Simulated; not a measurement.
# Sb2Na5, PBE: a self-consistent calculation at fixed positions

Program: an electronic-structure code (development build), plane waves with its own PAW datasets. The cell is a crystal's, with a point defect. It was generated, and needn't be a real material.

## Input

Lengths are in Å, energies in eV and positions fractional. Keys for the starting density, mixing and convergence are left out.

```yaml
crystal:
  lattice:
    - [5.190451, 0.001217, 0.017081]
    - [-2.594172, 4.576276, 0.02487]
    - [0.03029, 0.068413, 9.261773]
  atoms:
    - { symbol: Sb, position: [0.347271, 0.683367, 0.236899] }
    - { symbol: Sb, position: [0.671437, 0.31358, 0.742287] }
    - { symbol: Na, position: [0.992579, 0.004401, 0.749306] }
    - { symbol: Na, position: [0.372108, 0.703164, 0.580309] }
    - { symbol: Na, position: [0.657083, 0.328339, 0.078294] }
    - { symbol: Na, position: [0.304853, 0.634231, 0.908657] }
    - { symbol: Na, position: [0.699051, 0.353857, 0.411693] }
kpoints:
  mp_grid: { grid: [4, 4, 2], shift: [0.0, 0.0, 0.5] }
magnetization:
  spin_polarized: false
scf:
  occupations: { method: fermi_dirac }
  lower_state_search: "off"
hamiltonian:
  pseudopotentials: { kind: paw }
  xc: pbe
basis:
  ecutwfc: 420
```

## Result

- Free energy: -20403.0987 eV per cell, -2914.7284 eV per atom (its zero depends on the PAW datasets)
- Energy extrapolated to zero smearing: -20403.0446 eV per cell
- Valence electrons: 75
- k-points at the start of the run: 16
- Spin: not polarised

Electrons near each atom are the smooth valence density's integral over a sphere (radii in Å: Sb 1.40, Na 1.40). The spheres may overlap, only waves up to 11 Å⁻¹ are summed, and the values aren't ionic charges.

| Atom | Electrons |
|---|---|
| Sb 1 | 13.02 |
| Sb 2 | 13.18 |
| Na 3 | 8.34 |
| Na 4 | 8.27 |
| Na 5 | 8.25 |
| Na 6 | 8.28 |
| Na 7 | 8.25 |

Long-wave Fourier components of the smooth valence density, as its integral over the cell times exp(-iG·r), in electrons:

| h k l | d, Å | Re | Im |
|---|---|---|---|
| 0 0 1 | 9.261 | 0.41 | 8.83 |
| 0 0 2 | 4.630 | -16.4 | -2.18 |
| 0 1 0 | 4.577 | -17.2 | -0.17 |
| 1 0 0 | 4.516 | -19.1 | 2.06 |
| 1 -1 0 | 4.514 | -21.0 | 1.77 |
| 0 1 1 | 4.127 | 6.34 | 6.85 |
| 1 0 1 | 4.080 | -5.76 | 4.76 |
| 0 1 -1 | 4.079 | -9.64 | -8.74 |
| 1 -1 -1 | 4.060 | -4.15 | -5.72 |
| 1 -1 1 | 4.055 | 5.07 | 6.63 |
| 1 0 -1 | 4.038 | 6.63 | -10.6 |
| 0 1 2 | 3.279 | -4.74 | -2.35 |
| 1 0 2 | 3.254 | -3.46 | 4.15 |
| 1 -1 -2 | 3.235 | -3.10 | -1.70 |

This state isn't known to be the ground state.
